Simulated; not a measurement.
# PbPt3, a composed functional +U: a self-consistent calculation at fixed positions

Program: an electronic-structure code (development build), plane waves with its own PAW datasets. The cell is a known structure type with other elements put in, at an estimated volume. It was generated, and needn't be a real material.

## Input

Lengths are in Å, energies in eV and positions fractional. Keys for the starting density, mixing and convergence are left out.

```yaml
crystal:
  lattice:
    - [4.129408, 0.0, 0.0]
    - [0.0, 4.129408, 0.0]
    - [0.0, 0.0, 4.129408]
  atoms:
    - { symbol: Pb, position: [0.0, 0.0, 0.0] }
    - { symbol: Pt, position: [0.0, 0.5, 0.5] }
    - { symbol: Pt, position: [0.5, 0.0, 0.5] }
    - { symbol: Pt, position: [0.5, 0.5, 0.0] }
kpoints:
  mp_grid: { grid: [4, 4, 4], shift: [0.0, 0.0, 0.0] }
magnetization:
  spin_polarized: false
scf:
  occupations: { method: fermi_dirac, width: 0.1162 }
  lower_state_search: "off"
hamiltonian:
  pseudopotentials: { kind: paw }
  xc:
    exchange: { pbe: { weight: 1.0, kappa: 0.895, mu: 0.2081 } }
    correlation: pbe
  hubbard:
    projectors: all-electron-ortho-atomic
    sites: [{ species: Pt, l: d, u_eff: 1.62 }]
basis:
  ecutwfc: 420
```

## Result

- Free energy: -49411.0904 eV per cell, -12352.7726 eV per atom (its zero depends on the PAW datasets)
- Energy extrapolated to zero smearing: -49411.0639 eV per cell
- Valence electrons: 68
- k-points at the start of the run: 10
- Spin: not polarised

Electrons near each atom are the smooth valence density's integral over a sphere (radii in Å: Pb 1.40, Pt 1.40). The spheres may overlap, only waves up to 11 Å⁻¹ are summed, and the values aren't ionic charges.

| Atom | Electrons |
|---|---|
| Pb 1 | 12.09 |
| Pt 2 | 16.95 |
| Pt 3 | 16.95 |
| Pt 4 | 16.95 |

Eigenvalues of the Hubbard occupation matrices (for one spin):

- Pt 2 5d: 0.89 0.89 0.91 0.93 0.95
- Pt 3 5d: 0.89 0.89 0.91 0.93 0.95
- Pt 4 5d: 0.89 0.89 0.91 0.93 0.95

Long-wave Fourier components of the smooth valence density, as its integral over the cell times exp(-iG·r), in electrons:

| h k l | d, Å | Re | Im |
|---|---|---|---|
| 0 0 1 | 4.129 | -3.98 | 0.00 |
| 0 1 0 | 4.129 | -3.98 | 0.00 |
| 1 0 0 | 4.129 | -3.98 | 0.00 |
| 0 1 1 | 2.920 | -3.37 | 0.00 |
| 0 1 -1 | 2.920 | -3.37 | 0.00 |
| 1 0 1 | 2.920 | -3.37 | 0.00 |
| 1 0 -1 | 2.920 | -3.37 | 0.00 |
| 1 1 0 | 2.920 | -3.37 | 0.00 |
| 1 -1 0 | 2.920 | -3.37 | 0.00 |
| 1 1 1 | 2.384 | 30.8 | 0.00 |
| 1 1 -1 | 2.384 | 30.8 | 0.00 |
| 1 -1 1 | 2.384 | 30.8 | 0.00 |
| 1 -1 -1 | 2.384 | 30.8 | 0.00 |
| 0 0 2 | 2.065 | 24.8 | 0.00 |

This state isn't known to be the ground state.
